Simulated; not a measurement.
# CaSb2O6, PBE: a self-consistent calculation at fixed positions

Program: an electronic-structure code (development build), plane waves with its own PAW datasets. The cell is strained, with displaced atoms. It was generated, and needn't be a real material.

## Input

Lengths are in Å, energies in eV and positions fractional. Keys for the starting density, mixing and convergence are left out.

```yaml
crystal:
  lattice:
    - [5.060066, -0.07332, -0.02524]
    - [-2.59353, 4.490256, 0.048425]
    - [-0.024188, 0.039621, 4.932126]
  atoms:
    - { symbol: Ca, position: [0.990133, 0.981581, 0.013382] }
    - { symbol: Sb, position: [0.334938, 0.65585, 0.458886] }
    - { symbol: Sb, position: [0.705523, 0.360506, 0.497485] }
    - { symbol: O, position: [0.409884, 0.022113, 0.294972] }
    - { symbol: O, position: [0.007467, 0.350238, 0.306831] }
    - { symbol: O, position: [0.694562, 0.637147, 0.291485] }
    - { symbol: O, position: [0.023712, 0.658469, 0.718761] }
    - { symbol: O, position: [0.628813, 0.001107, 0.691216] }
    - { symbol: O, position: [0.371432, 0.377018, 0.735144] }
kpoints:
  mp_grid: { grid: [4, 4, 4], shift: [0.5, 0.0, 0.0] }
magnetization:
  spin_polarized: false
scf:
  occupations: { method: gaussian, width: 0.0726 }
  lower_state_search: "off"
hamiltonian:
  pseudopotentials: { kind: paw }
  xc: pbe
basis:
  ecutwfc: 420
```

## Result

- Free energy: -18188.3315 eV per cell, -2020.9257 eV per atom (its zero depends on the PAW datasets)
- Energy extrapolated to zero smearing: -18188.3315 eV per cell
- Valence electrons: 76
- k-points at the start of the run: 32
- Spin: not polarised

Electrons near each atom are the smooth valence density's integral over a sphere (radii in Å: Ca 1.40, Sb 1.40, O 0.95). The spheres may overlap, only waves up to 11 Å⁻¹ are summed, and the values aren't ionic charges.

| Atom | Electrons |
|---|---|
| Ca 1 | 8.60 |
| Sb 2 | 14.37 |
| Sb 3 | 14.96 |
| O 4 | 5.88 |
| O 5 | 6.02 |
| O 6 | 5.95 |
| O 7 | 5.81 |
| O 8 | 5.82 |
| O 9 | 5.70 |

Long-wave Fourier components of the smooth valence density, as its integral over the cell times exp(-iG·r), in electrons:

| h k l | d, Å | Re | Im |
|---|---|---|---|
| 0 0 1 | 4.931 | -23.7 | -3.31 |
| 1 -1 0 | 4.453 | -7.69 | -0.47 |
| 0 1 0 | 4.452 | -8.71 | 1.23 |
| 1 0 0 | 4.345 | -4.54 | 2.67 |
| 1 -1 -1 | 3.332 | 16.2 | -2.20 |
| 0 1 1 | 3.331 | 17.3 | 1.02 |
| 0 1 -1 | 3.279 | 15.9 | 0.01 |
| 1 -1 1 | 3.279 | 18.4 | -0.63 |
| 1 0 -1 | 3.261 | 12.8 | -1.95 |
| 1 0 1 | 3.259 | 14.2 | -1.98 |
| 1 -2 0 | 2.592 | 5.53 | -0.52 |
| 2 -1 0 | 2.529 | 12.9 | -1.18 |
| 1 1 0 | 2.528 | 6.64 | 0.44 |
| 0 0 2 | 2.466 | -1.23 | 4.85 |

This state isn't known to be the ground state.
